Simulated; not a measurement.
# Ni3F8, r2SCAN: a self-consistent calculation at fixed positions

Program: an electronic-structure code (development build), plane waves with its own PAW datasets. The cell is a crystal's, with a point defect. It was generated, and needn't be a real material.

## Input

Lengths are in Å, energies in eV and positions fractional. Keys for the starting density, mixing and convergence are left out.

```yaml
crystal:
  lattice:
    - [4.703694, -0.079557, -0.054177]
    - [-0.079557, 4.667904, 0.083211]
    - [-0.071859, 0.110368, 6.083863]
  atoms:
    - { symbol: Ni, position: [0.985086, 0.994037, 0.999378] }
    - { symbol: Ni, position: [0.998977, 0.005048, 0.505946] }
    - { symbol: Ni, position: [0.491254, 0.487115, 0.742552] }
    - { symbol: F, position: [0.300975, 0.295578, 0.00135] }
    - { symbol: F, position: [0.308581, 0.29613, 0.507747] }
    - { symbol: F, position: [0.197918, 0.798774, 0.24957] }
    - { symbol: F, position: [0.210446, 0.806065, 0.753207] }
    - { symbol: F, position: [0.703417, 0.698234, 0.005527] }
    - { symbol: F, position: [0.690919, 0.70492, 0.49965] }
    - { symbol: F, position: [0.800842, 0.189228, 0.258522] }
    - { symbol: F, position: [0.804457, 0.190184, 0.754402] }
kpoints:
  mp_grid: { grid: [4, 4, 3], shift: [0.5, 0.0, 0.0] }
magnetization:
  spin_polarized: false
scf:
  occupations: { method: cold, width: 0.0609 }
  lower_state_search: "off"
hamiltonian:
  pseudopotentials: { kind: paw }
  xc: r2scan
basis:
  ecutwfc: 500
```

## Result

- Free energy: -24008.7084 eV per cell, -2182.6099 eV per atom (its zero depends on the PAW datasets)
- Energy extrapolated to zero smearing: -24008.7077 eV per cell
- Valence electrons: 110
- k-points at the start of the run: 24
- Spin: not polarised

Electrons near each atom are the smooth valence density's integral over a sphere (radii in Å: Ni 1.38, F 0.96). The spheres may overlap, only waves up to 11 Å⁻¹ are summed, and the values aren't ionic charges.

| Atom | Electrons |
|---|---|
| Ni 1 | 17.68 |
| Ni 2 | 17.60 |
| Ni 3 | 17.55 |
| F 4 | 6.64 |
| F 5 | 6.68 |
| F 6 | 6.60 |
| F 7 | 6.69 |
| F 8 | 6.65 |
| F 9 | 6.65 |
| F 10 | 6.63 |
| F 11 | 6.71 |

Long-wave Fourier components of the smooth valence density, as its integral over the cell times exp(-iG·r), in electrons:

| h k l | d, Å | Re | Im |
|---|---|---|---|
| 0 0 1 | 6.080 | -0.77 | 16.8 |
| 1 0 0 | 4.701 | 14.7 | 0.57 |
| 0 1 0 | 4.664 | 16.8 | -0.97 |
| 0 1 1 | 3.765 | 2.18 | -12.4 |
| 1 0 -1 | 3.760 | -0.08 | 15.3 |
| 1 0 1 | 3.679 | 2.72 | -13.1 |
| 0 1 -1 | 3.639 | -1.27 | 14.7 |
| 1 -1 0 | 3.367 | 46.8 | 1.46 |
| 1 1 0 | 3.257 | 45.3 | 3.38 |
| 0 0 2 | 3.040 | 13.3 | -2.06 |
| 1 -1 -1 | 2.999 | -0.73 | -14.2 |
| 1 -1 1 | 2.895 | -0.47 | 13.4 |
| 1 1 1 | 2.882 | -2.23 | 15.3 |
| 1 1 -1 | 2.860 | 0.20 | -11.5 |

This state isn't known to be the ground state.
